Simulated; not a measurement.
# O5Li5Bi, PBE with spin-orbit coupling: a self-consistent calculation at fixed positions

Program: an electronic-structure code (development build), plane waves with its own PAW datasets. The cell is strained, with displaced atoms. It was generated, and needn't be a real material.

## Input

Lengths are in Å, energies in eV and positions fractional. Keys for the starting density, mixing and convergence are left out.

```yaml
crystal:
  lattice:
    - [-0.1055, 4.345747, -0.032971]
    - [5.072367, -2.299586, -0.001597]
    - [2.017434, -0.005898, -5.280968]
  atoms:
    - { symbol: O, position: [0.47966, 0.015483, 0.895361] }
    - { symbol: O, position: [0.832023, 0.688341, 0.2819] }
    - { symbol: Li, position: [0.287418, 0.577607, 0.310541] }
    - { symbol: Bi, position: [0.98021, 0.991125, 0.007788] }
    - { symbol: Li, position: [0.707432, 0.444306, 0.641507] }
    - { symbol: O, position: [0.176997, 0.330639, 0.652378] }
    - { symbol: Li, position: [0.956967, 0.95558, 0.461294] }
    - { symbol: Li, position: [0.663206, 0.358366, 0.165012] }
    - { symbol: O, position: [0.809104, 0.671407, 0.788293] }
    - { symbol: O, position: [0.163298, 0.301741, 0.108001] }
    - { symbol: Li, position: [0.290631, 0.592015, 0.889157] }
kpoints:
  mp_grid: { grid: [5, 4, 4], shift: [0.5, 0.5, 0.0] }
magnetization:
  noncollinear: true
  spin_orbit: true
scf:
  occupations: { method: methfessel_paxton, width: 0.0636 }
hamiltonian:
  pseudopotentials: { kind: paw_fr }
  xc: pbe
basis:
  ecutwfc: 420
```

## Result

- Free energy: -16298.9408 eV per cell, -1481.7219 eV per atom (its zero depends on the PAW datasets)
- Energy extrapolated to zero smearing: -16298.9408 eV per cell
- Valence electrons: 60
- k-points at the start of the run: 40
- Spin: spinor wavefunctions, with every site's spin moment under 0.01 μB

Electrons near each atom are the smooth valence density's integral over a sphere (radii in Å: O 0.95, Li 1.40, Bi 1.40). The spheres may overlap, only waves up to 11 Å⁻¹ are summed, and the values aren't ionic charges.

| Atom | Electrons |
|---|---|
| O 1 | 5.60 |
| O 2 | 5.95 |
| Li 3 | 3.25 |
| Bi 4 | 13.97 |
| Li 5 | 4.34 |
| O 6 | 5.64 |
| Li 7 | 3.52 |
| Li 8 | 3.07 |
| O 9 | 5.67 |
| O 10 | 5.90 |
| Li 11 | 4.66 |

Long-wave Fourier components of the smooth valence density, as the integral over the cell of the density times exp(-iG·r), in electrons:

| h k l | d, Å | Re | Im |
|---|---|---|---|
| 0 0 1 | 5.273 | 15.8 | 2.83 |
| 0 1 0 | 4.678 | 1.72 | 0.40 |
| 0 1 1 | 4.367 | 13.2 | -0.47 |
| 1 -1 0 | 4.019 | 18.1 | -0.33 |
| 1 0 0 | 3.862 | 13.4 | 1.12 |
| 1 -1 -1 | 3.436 | 3.27 | 4.23 |
| 1 0 1 | 3.391 | 3.72 | -5.26 |
| 0 1 -1 | 3.003 | 9.00 | -2.00 |
| 1 -1 1 | 3.001 | 2.93 | -1.61 |
| 1 0 -1 | 2.898 | 1.84 | 1.99 |
| 0 1 2 | 2.762 | 1.13 | 0.33 |
| 1 -2 -1 | 2.656 | 2.42 | 4.59 |
| 0 0 2 | 2.637 | -0.84 | -0.77 |
| 1 -2 0 | 2.598 | -6.56 | -1.97 |

This state isn't known to be the ground state.
